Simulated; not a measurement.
# Sb4Ti2, PBE with spin-orbit coupling: a self-consistent calculation at fixed positions

Program: an electronic-structure code (development build), plane waves with its own PAW datasets. The cell is a known structure type with other elements put in, at an estimated volume. It was generated, and needn't be a real material.

## Input

Lengths are in Å, energies in eV and positions fractional. Keys for the starting density, mixing and convergence are left out.

```yaml
crystal:
  lattice:
    - [1.84095233, 3.18862062, 0.0]
    - [-1.84095233, 3.18862062, 0.0]
    - [0.0, 0.0, 11.6056197]
  atoms:
    - { symbol: Sb, position: [0.3333, 0.3334, 0.0] }
    - { symbol: Sb, position: [0.6666, 0.6667, 0.5] }
    - { symbol: Ti, position: [0.3333, 0.3334, 0.375], spin: 1, spin_axis: [0.0, 0.0, 1.0] }
    - { symbol: Ti, position: [0.6666, 0.6667, 0.875], spin: 1, spin_axis: [0.0, 0.0, 1.0] }
    - { symbol: Sb, position: [0.0, 0.0, 0.25] }
    - { symbol: Sb, position: [0.0, 0.0, 0.75] }
kpoints:
  mp_grid: { grid: [6, 6, 2], shift: [0.0, 0.0, 0.0] }
magnetization:
  noncollinear: true
  spin_orbit: true
scf:
  occupations: { method: fermi_dirac }
hamiltonian:
  pseudopotentials: { kind: paw_fr }
  xc: pbe
basis:
  ecutwfc: 420
```

## Result

- Free energy: -30945.4233 eV per cell, -5157.5706 eV per atom (its zero depends on the PAW datasets)
- Energy extrapolated to zero smearing: -30945.3505 eV per cell
- Valence electrons: 84
- k-points at the start of the run: 42
- Spin: spinor wavefunctions, with every site's spin moment under 0.01 μB

Electrons near each atom are the smooth valence density's integral over a sphere (radii in Å: Sb 1.40, Ti 1.40). The spheres may overlap, only waves up to 11 Å⁻¹ are summed, and the values aren't ionic charges.

| Atom | Electrons |
|---|---|
| Sb 1 | 13.28 |
| Sb 2 | 13.28 |
| Ti 3 | 11.42 |
| Ti 4 | 11.42 |
| Sb 5 | 13.28 |
| Sb 6 | 13.28 |

Long-wave Fourier components of the smooth valence density, as its integral over the cell times exp(-iG·r), in electrons:

| h k l | d, Å | Re | Im |
|---|---|---|---|
| 0 0 2 | 5.803 | 0.00 | 20.6 |
| 0 1 0 | 3.189 | 1.61 | 0.01 |
| 1 0 0 | 3.189 | 1.61 | -0.01 |
| 1 1 0 | 3.189 | 1.62 | 0.00 |
| 0 1 1 | 3.075 | -9.13 | -6.49 |
| 0 1 -1 | 3.075 | 9.13 | -6.50 |
| 1 0 1 | 3.075 | -9.13 | -6.50 |
| 1 0 -1 | 3.075 | 9.13 | -6.49 |
| 1 1 1 | 3.075 | 9.13 | 6.50 |
| 1 1 -1 | 3.075 | -9.13 | 6.50 |
| 0 0 4 | 2.901 | 20.4 | -0.03 |
| 0 1 2 | 2.795 | -25.0 | -6.86 |
| 0 1 -2 | 2.795 | -25.0 | 6.87 |
| 1 0 2 | 2.795 | -25.0 | -6.87 |

This state isn't known to be the ground state.
